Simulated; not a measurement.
# PtRhO3, r2SCAN: a self-consistent calculation at fixed positions

Program: an electronic-structure code (development build), plane waves with its own PAW datasets. The cell is a known structure type with other elements put in, at an estimated volume. It was generated, and needn't be a real material.

## Input

Lengths are in Å, energies in eV and positions fractional. Keys for the starting density, mixing and convergence are left out.

```yaml
crystal:
  lattice:
    - [3.63856, 0.0, 0.0]
    - [0.0, 3.63856, 0.0]
    - [0.0, 0.0, 3.63856]
  atoms:
    - { symbol: Pt, position: [0.5, 0.5, 0.5] }
    - { symbol: Rh, position: [0.0, 0.0, 0.0] }
    - { symbol: O, position: [0.0, 0.5, 0.0] }
    - { symbol: O, position: [0.5, 0.0, 0.0] }
    - { symbol: O, position: [0.0, 0.0, 0.5] }
kpoints:
  mp_grid: { grid: [5, 5, 5], shift: [0.5, 0.5, 0.5] }
magnetization:
  spin_polarized: false
scf:
  occupations: { method: fermi_dirac }
  lower_state_search: "off"
hamiltonian:
  pseudopotentials: { kind: paw }
  xc: r2scan
basis:
  ecutwfc: 500
```

## Result

- Free energy: -20647.2611 eV per cell, -4129.4522 eV per atom (its zero depends on the PAW datasets)
- Energy extrapolated to zero smearing: -20647.1621 eV per cell
- Valence electrons: 53
- k-points at the start of the run: 10
- Spin: not polarised

Electrons near each atom are the smooth valence density's integral over a sphere (radii in Å: Pt 1.40, Rh 1.40, O 0.95). The spheres may overlap, only waves up to 11 Å⁻¹ are summed, and the values aren't ionic charges.

| Atom | Electrons |
|---|---|
| Pt 1 | 16.60 |
| Rh 2 | 18.48 |
| O 3 | 5.87 |
| O 4 | 5.87 |
| O 5 | 5.87 |

Long-wave Fourier components of the smooth valence density, as its integral over the cell times exp(-iG·r), in electrons:

| h k l | d, Å | Re | Im |
|---|---|---|---|
| 0 0 1 | 3.639 | 4.25 | 0.00 |
| 0 1 0 | 3.639 | 4.25 | 0.00 |
| 1 0 0 | 3.639 | 4.25 | 0.00 |
| 0 1 1 | 2.573 | 14.4 | 0.00 |
| 0 1 -1 | 2.573 | 14.4 | 0.00 |
| 1 0 1 | 2.573 | 14.4 | 0.00 |
| 1 0 -1 | 2.573 | 14.4 | 0.00 |
| 1 1 0 | 2.573 | 14.4 | 0.00 |
| 1 -1 0 | 2.573 | 14.4 | 0.00 |
| 1 1 1 | 2.101 | -9.56 | 0.00 |
| 1 1 -1 | 2.101 | -9.56 | 0.00 |
| 1 -1 1 | 2.101 | -9.56 | 0.00 |
| 1 -1 -1 | 2.101 | -9.56 | 0.00 |
| 0 0 2 | 1.819 | 19.0 | 0.00 |

This state isn't known to be the ground state.
